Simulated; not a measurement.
# La2Co2As2O2, r2SCANh: a self-consistent calculation at fixed positions

Program: an electronic-structure code (development build), plane waves with its own PAW datasets. The cell is a known structure type with other elements put in, at an estimated volume. It was generated, and needn't be a real material.

## Input

Lengths are in Å, energies in eV and positions fractional. Keys for the starting density, mixing and convergence are left out.

```yaml
crystal:
  lattice:
    - [4.008467, 0.0, 0.0]
    - [0.0, 4.008467, 0.0]
    - [0.0, 0.0, 8.682713]
  atoms:
    - { symbol: La, position: [0.25, 0.25, 0.14154] }
    - { symbol: La, position: [0.75, 0.75, 0.85846] }
    - { symbol: Co, position: [0.75, 0.25, 0.5] }
    - { symbol: Co, position: [0.25, 0.75, 0.5] }
    - { symbol: As, position: [0.25, 0.25, 0.6512] }
    - { symbol: As, position: [0.75, 0.75, 0.3488] }
    - { symbol: O, position: [0.75, 0.25, 0.0] }
    - { symbol: O, position: [0.25, 0.75, 0.0] }
kpoints:
  mp_grid: { grid: [3, 3, 1], shift: [0, 0, 0] }
magnetization:
  spin_polarized: false
scf:
  occupations: { method: fermi_dirac, width: 0.0416 }
hamiltonian:
  pseudopotentials: { kind: paw }
  xc: r2scanh
basis:
  ecutwfc: 500
```

## Result

The hybrid ran on the mesh above. Its free energy and density were then corrected to a 5×5×2 mesh, by adding the change that an r2SCAN run showed between the two meshes.

- Free energy: -33664.8274 eV per cell, -4208.1034 eV per atom (its zero depends on the PAW datasets)
- Valence electrons: 98
- k-points at the start of the run: 3
- Spin: not polarised

Electrons near each atom are the smooth valence density's integral over a sphere (radii in Å: La 1.40, Co 1.39, As 1.40, O 0.95). The spheres may overlap, only waves up to 11 Å⁻¹ are summed, and the values aren't ionic charges.

| Atom | Electrons |
|---|---|
| La 1 | 8.29 |
| La 2 | 8.29 |
| Co 3 | 16.72 |
| Co 4 | 16.72 |
| As 5 | 14.27 |
| As 6 | 14.27 |
| O 7 | 5.79 |
| O 8 | 5.79 |

Long-wave Fourier components of the smooth valence density, as its integral over the cell times exp(-iG·r), in electrons:

| h k l | d, Å | Re | Im |
|---|---|---|---|
| 0 0 1 | 8.683 | -25.5 | 0.00 |
| 0 0 2 | 4.341 | 29.4 | 0.00 |
| 0 1 1 | 3.639 | 10.1 | 0.00 |
| 0 1 -1 | 3.639 | -10.1 | 0.00 |
| 1 0 1 | 3.639 | 10.1 | 0.00 |
| 1 0 -1 | 3.639 | -10.1 | 0.00 |
| 0 1 2 | 2.945 | -26.4 | 0.00 |
| 0 1 -2 | 2.945 | 26.4 | 0.00 |
| 1 0 2 | 2.945 | -26.4 | 0.00 |
| 1 0 -2 | 2.945 | 26.4 | 0.00 |
| 0 0 3 | 2.894 | -3.57 | 0.00 |
| 1 1 0 | 2.834 | 6.75 | 0.00 |
| 1 -1 0 | 2.834 | -6.75 | 0.00 |
| 1 1 1 | 2.695 | -8.63 | 0.00 |

This state isn't known to be the ground state.
